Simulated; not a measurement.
# Mg2B4C, Hartree-Fock: a self-consistent calculation at fixed positions

Program: an electronic-structure code (development build), plane waves with its own PAW datasets. The cell is a crystal's, with a point defect. It was generated, and needn't be a real material.

## Input

Lengths are in Å, energies in eV and positions fractional. Keys for the starting density, mixing and convergence are left out.

```yaml
crystal:
  lattice:
    - [4.983225, 2.771014, -0.010931]
    - [-1.612986, 2.68772, 0.06058]
    - [-0.040832, 0.056309, 3.739064]
  atoms:
    - { symbol: Mg, position: [0.990686, 0.992835, 0.026519] }
    - { symbol: Mg, position: [0.493771, 0.507196, 0.001894] }
    - { symbol: B, position: [0.159121, 0.487777, 0.500463] }
    - { symbol: B, position: [0.669526, 0.011543, 0.522662] }
    - { symbol: B, position: [0.32467, 0.016507, 0.485935] }
    - { symbol: B, position: [0.830751, 0.488239, 0.506058] }
    - { symbol: C, position: [0.013848, 0.113878, 0.506092] }
kpoints:
  mp_grid: { grid: [2, 4, 4], shift: [0, 0, 0] }
magnetization:
  spin_polarized: false
scf:
  occupations: { method: fermi_dirac }
hamiltonian:
  pseudopotentials: { kind: paw }
  xc: hf
basis:
  ecutwfc: 420
```

## Result

The hybrid ran on the mesh above. Its free energy and density were then corrected to a 3×6×5 mesh, by adding the change that a PBE run showed between the two meshes.

- Free energy: -4670.1087 eV per cell, -667.1584 eV per atom (its zero depends on the PAW datasets)
- Valence electrons: 36
- k-points at the start of the run: 20
- Spin: not polarised

Electrons near each atom are the smooth valence density's integral over a sphere (radii in Å: Mg 1.40, B 1.15, C 1.06). The spheres may overlap, only waves up to 11 Å⁻¹ are summed, and the values aren't ionic charges.

| Atom | Electrons |
|---|---|
| Mg 1 | 9.90 |
| Mg 2 | 9.06 |
| B 3 | 3.65 |
| B 4 | 2.95 |
| B 5 | 3.02 |
| B 6 | 3.33 |
| C 7 | 4.63 |

Long-wave Fourier components of the smooth valence density, as its integral over the cell times exp(-iG·r), in electrons:

| h k l | d, Å | Re | Im |
|---|---|---|---|
| 1 0 0 | 5.699 | 3.59 | -0.03 |
| 0 0 1 | 3.737 | 5.32 | -1.13 |
| 0 1 0 | 3.131 | 2.11 | -1.40 |
| 1 0 -1 | 3.129 | -2.45 | 1.37 |
| 1 0 1 | 3.121 | -3.09 | -0.72 |
| 2 0 0 | 2.849 | 13.4 | 0.84 |
| 1 -1 0 | 2.783 | 13.2 | 1.92 |
| 1 1 0 | 2.707 | 12.9 | -1.00 |
| 0 1 1 | 2.446 | -1.31 | 1.30 |
| 0 1 -1 | 2.357 | -1.40 | 2.93 |
| 1 -1 -1 | 2.271 | 12.6 | 0.71 |
| 2 0 -1 | 2.269 | 11.8 | 2.69 |
| 2 0 1 | 2.263 | 12.4 | 0.53 |
| 1 1 1 | 2.225 | 12.4 | 0.81 |

This state isn't known to be the ground state.
